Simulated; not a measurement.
# NH3, PBE: a self-consistent calculation at fixed positions

Program: an electronic-structure code (development build), plane waves with its own PAW datasets. The system is an isolated atom, molecule or cluster in a periodic box.

## Input

Lengths are in Å, energies in eV and positions fractional. Keys for the starting density, mixing and convergence are left out.

```yaml
crystal:
  lattice:
    - [8.450953, 0.0, 0.0]
    - [0.0, 8.727462, 0.0]
    - [0.0, 0.0, 8.737364]
  atoms:
    - { symbol: "N", position: [0.517854005, 0.493681327, 0.48777477] }
    - { symbol: H, position: [0.439324207, 0.574594774, 0.535954105] }
    - { symbol: H, position: [0.449552844, 0.425405226, 0.424923139] }
    - { symbol: H, position: [0.560675793, 0.435793254, 0.575076861] }
kpoints:
  mp_grid: { grid: [1, 1, 1], shift: [0.0, 0.0, 0.0] }
magnetization:
  spin_polarized: false
scf:
  occupations: { method: gaussian, width: 0.0487 }
  lower_state_search: "off"
hamiltonian:
  pseudopotentials: { kind: paw }
  xc: pbe
basis:
  ecutwfc: 420
```

## Result

- Free energy: -432.5654 eV per cell, -108.1413 eV per atom (its zero depends on the PAW datasets)
- Energy extrapolated to zero smearing: -432.5654 eV per cell
- Valence electrons: 8
- k-points at the start of the run: 1
- Spin: not polarised

Electrons near each atom are the smooth valence density's integral over a sphere (radii in Å: N 1.02, H 0.66). The spheres may overlap, only waves up to 11 Å⁻¹ are summed, and the values aren't ionic charges.

| Atom | Electrons |
|---|---|
| N 1 | 5.46 |
| H 2 | 0.90 |
| H 3 | 1.01 |
| H 4 | 1.03 |

Long-wave Fourier components of the smooth valence density, as its integral over the cell times exp(-iG·r), in electrons:

| h k l | d, Å | Re | Im |
|---|---|---|---|
| 0 0 1 | 8.737 | -7.38 | -0.26 |
| 0 1 0 | 8.727 | -7.35 | -0.48 |
| 1 0 0 | 8.451 | -7.34 | 0.39 |
| 0 1 1 | 6.175 | 6.72 | 0.66 |
| 0 1 -1 | 6.175 | 6.87 | 0.15 |
| 1 0 1 | 6.074 | 6.73 | -0.10 |
| 1 0 -1 | 6.074 | 6.84 | -0.61 |
| 1 1 0 | 6.071 | 6.87 | 0.06 |
| 1 -1 0 | 6.071 | 6.67 | -0.83 |
| 1 1 1 | 4.986 | -6.25 | -0.16 |
| 1 1 -1 | 4.986 | -6.47 | 0.12 |
| 1 -1 1 | 4.986 | -6.20 | 0.40 |
| 1 -1 -1 | 4.986 | -6.15 | 1.08 |
| 0 0 2 | 4.369 | 5.82 | 0.43 |

This state isn't known to be the ground state.
